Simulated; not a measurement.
# Ba2YO6Re, PBE: a self-consistent calculation at fixed positions

Program: an electronic-structure code (development build), plane waves with its own PAW datasets. The cell is disordered. It was generated, and needn't be a real material.

## Input

Lengths are in Å, energies in eV and positions fractional. Keys for the starting density, mixing and convergence are left out.

```yaml
crystal:
  lattice:
    - [5.465683, 0.019532, -0.91198]
    - [0.453012, 5.110467, -0.208082]
    - [0.828857, 0.947228, 4.953202]
  atoms:
    - { symbol: Ba, position: [0.272003, 0.026351, 0.725563] }
    - { symbol: Ba, position: [0.809298, 0.665764, 0.736123] }
    - { symbol: "Y", position: [0.431426, 0.650042, 0.266715] }
    - { symbol: O, position: [0.92284, 0.718656, 0.19352] }
    - { symbol: O, position: [0.100067, 0.443048, 0.451168] }
    - { symbol: O, position: [0.440243, 0.430222, 0.851947] }
    - { symbol: O, position: [0.07542, 0.438162, 0.110997] }
    - { symbol: O, position: [0.589726, 0.31634, 0.604446] }
    - { symbol: O, position: [0.201674, 0.136425, 0.179452] }
    - { symbol: Re, position: [0.853257, 0.183214, 0.347245] }
kpoints:
  mp_grid: { grid: [3, 4, 4], shift: [0.0, 0.5, 0.0] }
magnetization:
  spin_polarized: false
scf:
  occupations: { method: methfessel_paxton, width: 0.047 }
  lower_state_search: "off"
hamiltonian:
  pseudopotentials: { kind: paw }
  xc: pbe
basis:
  ecutwfc: 420
```

## Result

- Free energy: -30007.8822 eV per cell, -3000.7882 eV per atom (its zero depends on the PAW datasets)
- Energy extrapolated to zero smearing: -30007.8820 eV per cell
- Valence electrons: 82
- k-points at the start of the run: 24
- Spin: not polarised

Electrons near each atom are the smooth valence density's integral over a sphere (radii in Å: Ba 1.40, Y 1.40, O 0.95, Re 1.40). The spheres may overlap, only waves up to 11 Å⁻¹ are summed, and the values aren't ionic charges.

| Atom | Electrons |
|---|---|
| Ba 1 | 7.63 |
| Ba 2 | 7.66 |
| Y 3 | 8.89 |
| O 4 | 5.55 |
| O 5 | 5.69 |
| O 6 | 5.56 |
| O 7 | 5.63 |
| O 8 | 5.69 |
| O 9 | 5.64 |
| Re 10 | 13.62 |

Long-wave Fourier components of the smooth valence density, as its integral over the cell times exp(-iG·r), in electrons:

| h k l | d, Å | Re | Im |
|---|---|---|---|
| 1 0 0 | 5.514 | 7.43 | -1.58 |
| 0 0 1 | 5.045 | -7.16 | -11.9 |
| 0 1 0 | 5.044 | -11.4 | -9.78 |
| 1 1 0 | 3.919 | 1.34 | -3.31 |
| 0 1 1 | 3.892 | -3.48 | 7.47 |
| 1 0 -1 | 3.750 | -0.40 | 6.27 |
| 1 0 1 | 3.695 | -1.21 | -20.6 |
| 1 -1 0 | 3.552 | 4.00 | 2.15 |
| 0 1 -1 | 3.312 | -0.22 | 6.72 |
| 1 1 1 | 3.281 | -11.1 | -2.43 |
| 1 -1 -1 | 3.087 | -10.4 | -9.49 |
| 1 1 -1 | 2.937 | -2.75 | 2.48 |
| 2 0 0 | 2.757 | 3.54 | 6.51 |
| 1 -1 1 | 2.751 | 22.0 | 0.94 |

This state isn't known to be the ground state.
